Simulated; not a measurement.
# Ni2Hg2, a composed functional: a self-consistent calculation at fixed positions

Program: an electronic-structure code (development build), plane waves with its own PAW datasets. The cell is strained, with displaced atoms. It was generated, and needn't be a real material.

## Input

Lengths are in Å, energies in eV and positions fractional. Keys for the starting density, mixing and convergence are left out.

```yaml
crystal:
  lattice:
    - [6.01111, 0.230608, 0.200847]
    - [0.115304, 3.084811, -0.059532]
    - [0.105638, -0.062624, 3.097308]
  atoms:
    - { symbol: Ni, position: [0.254438, 0.480653, 0.549765] }
    - { symbol: Ni, position: [0.75411, 0.528176, 0.47926] }
    - { symbol: Hg, position: [0.994261, 0.006947, 0.973585] }
    - { symbol: Hg, position: [0.512606, 0.013205, 0.9906] }
kpoints:
  mp_grid: { grid: [3, 6, 6], shift: [0.0, 0.5, 0.5] }
magnetization:
  spin_polarized: false
scf:
  occupations: { method: fermi_dirac }
  lower_state_search: "off"
hamiltonian:
  pseudopotentials: { kind: paw }
  xc: { exchange: { rpw86: 0.13, pbe: 0.87 }, correlation: lda }
basis:
  ecutwfc: 420
```

## Result

- Free energy: -39581.7976 eV per cell, -9895.4494 eV per atom (its zero depends on the PAW datasets)
- Energy extrapolated to zero smearing: -39581.7540 eV per cell
- Valence electrons: 76
- k-points at the start of the run: 54
- Spin: not polarised

Electrons near each atom are the smooth valence density's integral over a sphere (radii in Å: Ni 1.38, Hg 1.40). The spheres may overlap, only waves up to 11 Å⁻¹ are summed, and the values aren't ionic charges.

| Atom | Electrons |
|---|---|
| Ni 1 | 17.77 |
| Ni 2 | 17.87 |
| Hg 3 | 18.94 |
| Hg 4 | 18.93 |

Long-wave Fourier components of the smooth valence density, as its integral over the cell times exp(-iG·r), in electrons:

| h k l | d, Å | Re | Im |
|---|---|---|---|
| 1 0 0 | 5.987 | 0.01 | 2.02 |
| 0 0 1 | 3.090 | -1.53 | 5.36 |
| 0 1 0 | 3.076 | -1.90 | -0.86 |
| 2 0 0 | 2.994 | -2.52 | 0.40 |
| 1 0 1 | 2.827 | 5.61 | 1.92 |
| 1 1 0 | 2.827 | -3.78 | 2.03 |
| 1 0 -1 | 2.671 | -5.64 | -0.28 |
| 1 -1 0 | 2.654 | 3.83 | 0.84 |
| 2 1 0 | 2.234 | 40.6 | -3.77 |
| 2 0 1 | 2.229 | 40.0 | -1.99 |
| 0 1 -1 | 2.229 | 39.2 | -1.82 |
| 0 1 1 | 2.134 | 39.0 | -1.79 |
| 1 1 -1 | 2.093 | 8.01 | 0.69 |
| 1 -1 1 | 2.085 | -8.15 | 2.22 |

This state isn't known to be the ground state.
